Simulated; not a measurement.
# Ba2CuBrO2, r2SCAN: a self-consistent calculation at fixed positions

Program: an electronic-structure code (development build), plane waves with its own PAW datasets. The cell is strained, with displaced atoms. It was generated, and needn't be a real material.

## Input

Lengths are in Å, energies in eV and positions fractional. Keys for the starting density, mixing and convergence are left out.

```yaml
crystal:
  lattice:
    - [4.368752, -0.060791, 0.040389]
    - [-2.237023, 3.863498, -0.035853]
    - [-2.109413, 1.266684, 9.706563]
  atoms:
    - { symbol: Ba, position: [0.711326, 0.22211, 0.215421] }
    - { symbol: Ba, position: [0.293992, 0.781439, 0.748337] }
    - { symbol: Cu, position: [0.485786, 0.492289, 0.519449] }
    - { symbol: Br, position: [0.005584, 0.994961, 0.00085] }
    - { symbol: O, position: [0.469516, 0.597355, 0.320727] }
    - { symbol: O, position: [0.549872, 0.41825, 0.697173] }
kpoints:
  mp_grid: { grid: [5, 5, 2], shift: [0.5, 0.0, 0.5] }
magnetization:
  spin_polarized: true
scf:
  occupations: { method: fermi_dirac }
hamiltonian:
  pseudopotentials: { kind: paw }
  xc: r2scan
basis:
  ecutwfc: 500
```

## Result

- Free energy: -22497.8285 eV per cell, -3749.6381 eV per atom (its zero depends on the PAW datasets)
- Energy extrapolated to zero smearing: -22497.8285 eV per cell
- Valence electrons: 58
- k-points at the start of the run: 25
- Spin: collinear, with every site's spin moment under 0.01 μB

Electrons near each atom are the smooth valence density's integral over a sphere (radii in Å: Ba 1.40, Cu 1.40, Br 1.40, O 0.95). The spheres may overlap, only waves up to 11 Å⁻¹ are summed, and the values aren't ionic charges.

| Atom | Electrons |
|---|---|
| Ba 1 | 7.35 |
| Ba 2 | 7.39 |
| Cu 3 | 19.10 |
| Br 4 | 6.16 |
| O 5 | 5.60 |
| O 6 | 5.74 |

Long-wave Fourier components of the smooth valence density, as its integral over the cell times exp(-iG·r), in electrons:

| h k l | d, Å | Re | Im |
|---|---|---|---|
| 0 0 1 | 9.730 | -14.5 | 2.65 |
| 0 0 2 | 4.865 | 1.56 | -5.98 |
| 0 1 0 | 3.803 | -18.8 | -0.20 |
| 1 -1 -1 | 3.797 | -21.6 | -3.23 |
| 1 -1 0 | 3.732 | 17.3 | 0.33 |
| 1 0 0 | 3.725 | -24.1 | -0.92 |
| 0 1 1 | 3.699 | 19.0 | -2.89 |
| 1 0 -1 | 3.622 | 16.2 | 4.36 |
| 0 1 -1 | 3.404 | 25.3 | 1.66 |
| 1 -1 -2 | 3.370 | 26.4 | 2.21 |
| 1 0 1 | 3.352 | 27.7 | -0.05 |
| 0 0 3 | 3.244 | -4.31 | 3.00 |
| 1 -1 1 | 3.239 | -9.01 | 0.55 |
| 0 1 2 | 3.192 | -12.1 | 1.98 |

This state isn't known to be the ground state.
